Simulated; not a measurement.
# Tb2Si4Ag4, PBE +U: a self-consistent calculation at fixed positions

Program: an electronic-structure code (development build), plane waves with its own PAW datasets. The cell matches entry 1509718 of the Crystallography Open Database, at 0.980 times its volume per atom.

## Input

Lengths are in Å, energies in eV and positions fractional. Keys for the starting density, mixing and convergence are left out.

```yaml
crystal:
  lattice:
    - [-4.10268978, 4.10268978, 10.65181374]
    - [2.05134489, -2.05134489, 5.32590687]
    - [2.05134489, 2.05134489, -5.32590687]
  atoms:
    - { symbol: Tb, position: [0.0, 0.0, 0.0], spin: 6.0 }
    - { symbol: Tb, position: [0.5, 0.0, 0.0], spin: -6.0 }
    - { symbol: Si, position: [0.19815, 0.3963, 0.0] }
    - { symbol: Si, position: [0.69815, 0.3963, 0.0] }
    - { symbol: Si, position: [0.30185, 0.6037, 0.0] }
    - { symbol: Si, position: [0.80185, 0.6037, 0.0] }
    - { symbol: Ag, position: [0.375, 0.25, 0.5] }
    - { symbol: Ag, position: [0.875, 0.25, 0.5] }
    - { symbol: Ag, position: [0.125, 0.75, 0.5] }
    - { symbol: Ag, position: [0.625, 0.75, 0.5] }
kpoints:
  mp_grid: { grid: [3, 5, 6], shift: [0.0, 0.0, 0.5] }
magnetization:
  spin_polarized: true
scf:
  occupations: { method: fermi_dirac }
hamiltonian:
  pseudopotentials: { kind: paw }
  xc: pbe
  hubbard:
    projectors: all-electron-ortho-atomic
    sites: [{ species: Tb, l: f, u_eff: 2.71 }]
basis:
  ecutwfc: 420
```

## Result

- Free energy: -52796.2912 eV per cell, -5279.6291 eV per atom (its zero depends on the PAW datasets)
- Energy extrapolated to zero smearing: -52796.2489 eV per cell
- Valence electrons: 130
- k-points at the start of the run: 45
- Spin: collinear
- Total spin moment of the cell: about 0.0 μB

Electrons near each atom are the smooth valence density's integral over a sphere (radii in Å: Tb 1.40, Si 1.40, Ag 1.40). The spheres may overlap, only waves up to 11 Å⁻¹ are summed, and the values aren't ionic charges. The spin moments are the program's own, from other spheres that don't overlap.

| Atom | Electrons | Spin moment, μB |
|---|---|---|
| Tb 1 | 16.70 | 6.01 |
| Tb 2 | 16.70 | -6.01 |
| Si 3 | 3.64 | 0.00 |
| Si 4 | 3.64 | 0.00 |
| Si 5 | 3.64 | 0.00 |
| Si 6 | 3.64 | 0.00 |
| Ag 7 | 18.31 | 0.00 |
| Ag 8 | 18.31 | 0.00 |
| Ag 9 | 18.31 | 0.00 |
| Ag 10 | 18.31 | 0.00 |

Long-wave Fourier components of the smooth valence density, as its integral over the cell times exp(-iG·r), in electrons:

| h k l | d, Å | Re | Im |
|---|---|---|---|
| 2 1 -1 | 5.326 | -31.6 | 0.00 |
| 0 1 0 | 3.829 | 21.1 | 0.00 |
| 0 1 -1 | 3.829 | 21.1 | 0.00 |
| 2 0 0 | 3.829 | 21.1 | 0.00 |
| 2 0 -1 | 3.829 | 21.1 | 0.00 |
| 0 0 1 | 2.901 | -23.1 | 0.00 |
| 2 -1 0 | 2.901 | -23.1 | 0.00 |
| 2 2 -2 | 2.685 | 21.9 | 0.00 |
| 2 2 -1 | 2.685 | 21.9 | 0.00 |
| 4 1 -2 | 2.685 | 21.9 | 0.00 |
| 4 1 -1 | 2.685 | 21.9 | 0.00 |
| 4 2 -2 | 2.663 | 64.1 | 0.00 |
| 0 2 -1 | 2.548 | 64.5 | 0.00 |
| 2 1 0 | 2.548 | 64.5 | 0.00 |

This state isn't known to be the ground state. An open f shell has many self-consistent states, and a run often ends in a higher one.
